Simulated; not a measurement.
# Sn2Y2Au2, r2SCAN: a self-consistent calculation at fixed positions

Program: an electronic-structure code (development build), plane waves with its own PAW datasets. The cell is disordered. It was generated, and needn't be a real material.

## Input

Lengths are in Å, energies in eV and positions fractional. Keys for the starting density, mixing and convergence are left out.

```yaml
crystal:
  lattice:
    - [5.34217, 0.392279, -0.392811]
    - [1.088147, 6.052982, 0.658234]
    - [-0.321709, -0.24821, 4.618532]
  atoms:
    - { symbol: Sn, position: [0.15614, 0.637258, 0.397737] }
    - { symbol: Sn, position: [0.642232, 0.704645, 0.432218] }
    - { symbol: "Y", position: [0.941256, 0.228683, 0.625974] }
    - { symbol: "Y", position: [0.401014, 0.18713, 0.203897] }
    - { symbol: Au, position: [0.797705, 0.854716, 0.947658] }
    - { symbol: Au, position: [0.322537, 0.776196, 0.914957] }
kpoints:
  mp_grid: { grid: [4, 3, 4], shift: [0.5, 0.0, 0.5] }
magnetization:
  spin_polarized: false
scf:
  occupations: { method: fermi_dirac }
  lower_state_search: "off"
hamiltonian:
  pseudopotentials: { kind: paw }
  xc: r2scan
basis:
  ecutwfc: 500
```

## Result

- Free energy: -46123.2142 eV per cell, -7687.2024 eV per atom (its zero depends on the PAW datasets)
- Energy extrapolated to zero smearing: -46123.1459 eV per cell
- Valence electrons: 88
- k-points at the start of the run: 24
- Spin: not polarised

Electrons near each atom are the smooth valence density's integral over a sphere (radii in Å: Sn 1.40, Y 1.40, Au 1.40). The spheres may overlap, only waves up to 11 Å⁻¹ are summed, and the values aren't ionic charges.

| Atom | Electrons |
|---|---|
| Sn 1 | 12.52 |
| Sn 2 | 12.59 |
| Y 3 | 8.86 |
| Y 4 | 8.91 |
| Au 5 | 18.07 |
| Au 6 | 18.08 |

Long-wave Fourier components of the smooth valence density, as the integral over the cell of the density times exp(-iG·r), in electrons:

| h k l | d, Å | Re | Im |
|---|---|---|---|
| 0 1 0 | 5.987 | 6.36 | 33.4 |
| 1 0 0 | 5.148 | -2.15 | -1.41 |
| 0 0 1 | 4.572 | 6.03 | -0.05 |
| 1 1 0 | 4.492 | -2.43 | 2.53 |
| 0 1 1 | 3.781 | 14.3 | 17.7 |
| 1 0 -1 | 3.729 | -1.00 | -8.19 |
| 0 1 -1 | 3.502 | 20.3 | 3.36 |
| 1 -1 0 | 3.499 | -1.04 | 13.1 |
| 1 1 -1 | 3.342 | -7.70 | -2.65 |
| 1 0 1 | 3.175 | -9.05 | 4.59 |
| 1 1 1 | 3.083 | 9.74 | 16.7 |
| 1 -1 -1 | 3.014 | 11.1 | 0.48 |
| 0 2 0 | 2.994 | -30.5 | -2.33 |
| 1 2 0 | 2.921 | -6.19 | 4.79 |

This state isn't known to be the ground state.
